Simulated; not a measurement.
# Mn2O4, r2SCAN: a self-consistent calculation at fixed positions

Program: an electronic-structure code (development build), plane waves with its own PAW datasets. The cell is a known structure type with other elements put in, at an estimated volume. It was generated, and needn't be a real material.

## Input

Lengths are in Å, energies in eV and positions fractional. Keys for the starting density, mixing and convergence are left out.

```yaml
crystal:
  lattice:
    - [4.49141606, 0.0, 0.0]
    - [0.0, 4.49141606, 0.0]
    - [0.0, 0.0, 2.95243988]
  atoms:
    - { symbol: Mn, position: [0.0, 0.0, 0.0], spin: 3.0 }
    - { symbol: Mn, position: [0.5, 0.5, 0.5], spin: -3.0 }
    - { symbol: O, position: [0.304, 0.304, 0.0] }
    - { symbol: O, position: [0.696, 0.696, 0.0] }
    - { symbol: O, position: [0.804, 0.196, 0.5] }
    - { symbol: O, position: [0.196, 0.804, 0.5] }
kpoints:
  mp_grid: { grid: [4, 4, 6], shift: [0.0, 0.0, 0.0] }
magnetization:
  spin_polarized: true
scf:
  occupations: { method: fermi_dirac }
hamiltonian:
  pseudopotentials: { kind: paw }
  xc: r2scan
basis:
  ecutwfc: 500
```

## Result

- Free energy: -10083.6865 eV per cell, -1680.6144 eV per atom (its zero depends on the PAW datasets)
- Energy extrapolated to zero smearing: -10083.6831 eV per cell
- Valence electrons: 54
- k-points at the start of the run: 28
- Spin: collinear
- Total spin moment of the cell: about 0.0 μB

Electrons near each atom are the smooth valence density's integral over a sphere (radii in Å: Mn 1.40, O 0.95). The spheres may overlap, only waves up to 11 Å⁻¹ are summed, and the values aren't ionic charges. The spin moments are the program's own, from other spheres that don't overlap.

| Atom | Electrons | Spin moment, μB |
|---|---|---|
| Mn 1 | 15.38 | 2.51 |
| Mn 2 | 15.38 | -2.51 |
| O 3 | 5.71 | -0.03 |
| O 4 | 5.71 | -0.03 |
| O 5 | 5.71 | 0.03 |
| O 6 | 5.71 | 0.03 |

Long-wave Fourier components of the smooth valence density, as its integral over the cell times exp(-iG·r), in electrons:

| h k l | d, Å | Re | Im |
|---|---|---|---|
| 1 1 0 | 3.176 | 22.8 | 0.00 |
| 1 -1 0 | 3.176 | 22.8 | 0.00 |
| 0 1 1 | 2.467 | 12.7 | 0.00 |
| 0 1 -1 | 2.467 | 12.7 | 0.00 |
| 1 0 1 | 2.467 | 12.7 | 0.00 |
| 1 0 -1 | 2.467 | 12.7 | 0.00 |
| 0 2 0 | 2.246 | 5.79 | 0.00 |
| 2 0 0 | 2.246 | 5.79 | 0.00 |
| 1 1 1 | 2.162 | -11.9 | 0.00 |
| 1 1 -1 | 2.162 | -11.9 | 0.00 |
| 1 -1 1 | 2.162 | 11.9 | 0.00 |
| 1 -1 -1 | 2.162 | 11.9 | 0.00 |
| 1 2 0 | 2.009 | 7.22 | 0.00 |
| 1 -2 0 | 2.009 | -7.22 | 0.00 |

This state isn't known to be the ground state.
